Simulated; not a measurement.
# Nb2S2C, r2SCAN: a self-consistent calculation at fixed positions

Program: an electronic-structure code (development build), plane waves with its own PAW datasets. The cell matches entry 1532142 of the Crystallography Open Database, at 1.041 times its volume per atom.

## Input

Lengths are in Å, energies in eV and positions fractional. Keys for the starting density, mixing and convergence are left out.

```yaml
crystal:
  lattice:
    - [3.31339936, 0.0, 0.0]
    - [-1.65669968, 2.86949102, 0.0]
    - [0.0, 0.0, 8.66308484]
  atoms:
    - { symbol: Nb, position: [0.3333, 0.6667, 0.141] }
    - { symbol: Nb, position: [0.6667, 0.3333, 0.859] }
    - { symbol: S, position: [0.3333, 0.6667, 0.667] }
    - { symbol: S, position: [0.6667, 0.3333, 0.333] }
    - { symbol: C, position: [0.0, 0.0, 0.0] }
kpoints:
  mp_grid: { grid: [6, 6, 2], shift: [0.0, 0.0, 0.5] }
magnetization:
  spin_polarized: false
scf:
  occupations: { method: methfessel_paxton, width: 0.2783 }
  lower_state_search: "off"
hamiltonian:
  pseudopotentials: { kind: paw }
  xc: r2scan
basis:
  ecutwfc: 500
```

## Result

- Free energy: -11195.6027 eV per cell, -2239.1205 eV per atom (its zero depends on the PAW datasets)
- Energy extrapolated to zero smearing: -11195.6001 eV per cell
- Valence electrons: 42
- k-points at the start of the run: 21
- Spin: not polarised

Electrons near each atom are the smooth valence density's integral over a sphere (radii in Å: Nb 1.40, S 1.32, C 1.06). The spheres may overlap, only waves up to 11 Å⁻¹ are summed, and the values aren't ionic charges.

| Atom | Electrons |
|---|---|
| Nb 1 | 11.42 |
| Nb 2 | 11.42 |
| S 3 | 5.37 |
| S 4 | 5.37 |
| C 5 | 3.93 |

Long-wave Fourier components of the smooth valence density, as its integral over the cell times exp(-iG·r), in electrons:

| h k l | d, Å | Re | Im |
|---|---|---|---|
| 0 0 1 | 8.663 | 13.3 | 0.00 |
| 0 0 2 | 4.332 | -4.56 | 0.00 |
| 0 0 3 | 2.888 | -4.14 | 0.00 |
| 1 0 0 | 2.869 | -6.53 | 0.00 |
| 0 1 0 | 2.869 | -6.53 | 0.00 |
| 1 -1 0 | 2.869 | -6.54 | 0.00 |
| 1 0 1 | 2.724 | -5.32 | 0.00 |
| 1 0 -1 | 2.724 | 4.15 | 0.00 |
| 0 1 1 | 2.724 | 4.15 | 0.00 |
| 0 1 -1 | 2.724 | -5.32 | 0.00 |
| 1 -1 1 | 2.724 | 4.14 | 0.00 |
| 1 -1 -1 | 2.724 | -5.32 | 0.00 |
| 1 0 2 | 2.392 | -7.21 | 0.00 |
| 1 0 -2 | 2.392 | 14.4 | 0.00 |

This state isn't known to be the ground state.
